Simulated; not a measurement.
# Ni2P2Pr, PBE: a self-consistent calculation at fixed positions

Program: an electronic-structure code (development build), plane waves with its own PAW datasets. The cell is disordered. It was generated, and needn't be a real material.

## Input

Lengths are in Å, energies in eV and positions fractional. Keys for the starting density, mixing and convergence are left out.

```yaml
crystal:
  lattice:
    - [5.419854, 0.307546, -0.037977]
    - [0.448343, 3.935718, 0.135249]
    - [-0.518255, -0.066217, 3.947939]
  atoms:
    - { symbol: Ni, position: [0.173863, 0.808993, 0.326034] }
    - { symbol: Ni, position: [0.881676, 0.459489, 0.468555] }
    - { symbol: P, position: [0.271718, 0.548146, 0.846141] }
    - { symbol: P, position: [0.161238, 0.077399, 0.821979] }
    - { symbol: Pr, position: [0.682865, 0.037224, 0.94164] }
kpoints:
  mp_grid: { grid: [4, 5, 5], shift: [0.0, 0.0, 0.5] }
magnetization:
  spin_polarized: false
scf:
  occupations: { method: fermi_dirac }
  lower_state_search: "off"
hamiltonian:
  pseudopotentials: { kind: paw }
  xc: pbe
basis:
  ecutwfc: 420
```

## Result

- Free energy: -20125.6776 eV per cell, -4025.1355 eV per atom (its zero depends on the PAW datasets)
- Energy extrapolated to zero smearing: -20125.4889 eV per cell
- Valence electrons: 59
- k-points at the start of the run: 51
- Spin: not polarised

Electrons near each atom are the smooth valence density's integral over a sphere (radii in Å: Ni 1.38, P 1.39, Pr 1.40). The spheres may overlap, only waves up to 11 Å⁻¹ are summed, and the values aren't ionic charges.

| Atom | Electrons |
|---|---|
| Ni 1 | 18.10 |
| Ni 2 | 17.66 |
| P 3 | 5.39 |
| P 4 | 5.56 |
| Pr 5 | 10.54 |

Long-wave Fourier components of the smooth valence density, as its integral over the cell times exp(-iG·r), in electrons:

| h k l | d, Å | Re | Im |
|---|---|---|---|
| 1 0 0 | 5.298 | 17.0 | -1.27 |
| 0 0 1 | 3.943 | -11.9 | -8.95 |
| 0 1 0 | 3.905 | -1.99 | 8.00 |
| 1 1 0 | 3.437 | 6.50 | -4.30 |
| 1 0 -1 | 3.400 | -7.56 | 7.96 |
| 1 0 1 | 2.970 | -22.4 | -8.16 |
| 1 -1 0 | 2.914 | -22.7 | -11.3 |
| 0 1 1 | 2.812 | 25.7 | -3.49 |
| 0 1 -1 | 2.739 | 3.55 | -3.55 |
| 1 1 -1 | 2.682 | 2.81 | 24.1 |
| 2 0 0 | 2.649 | -11.0 | -1.83 |
| 1 1 1 | 2.508 | -1.62 | 4.06 |
| 1 -1 -1 | 2.461 | 23.0 | 4.08 |
| 2 1 0 | 2.390 | 5.60 | -24.8 |

This state isn't known to be the ground state.
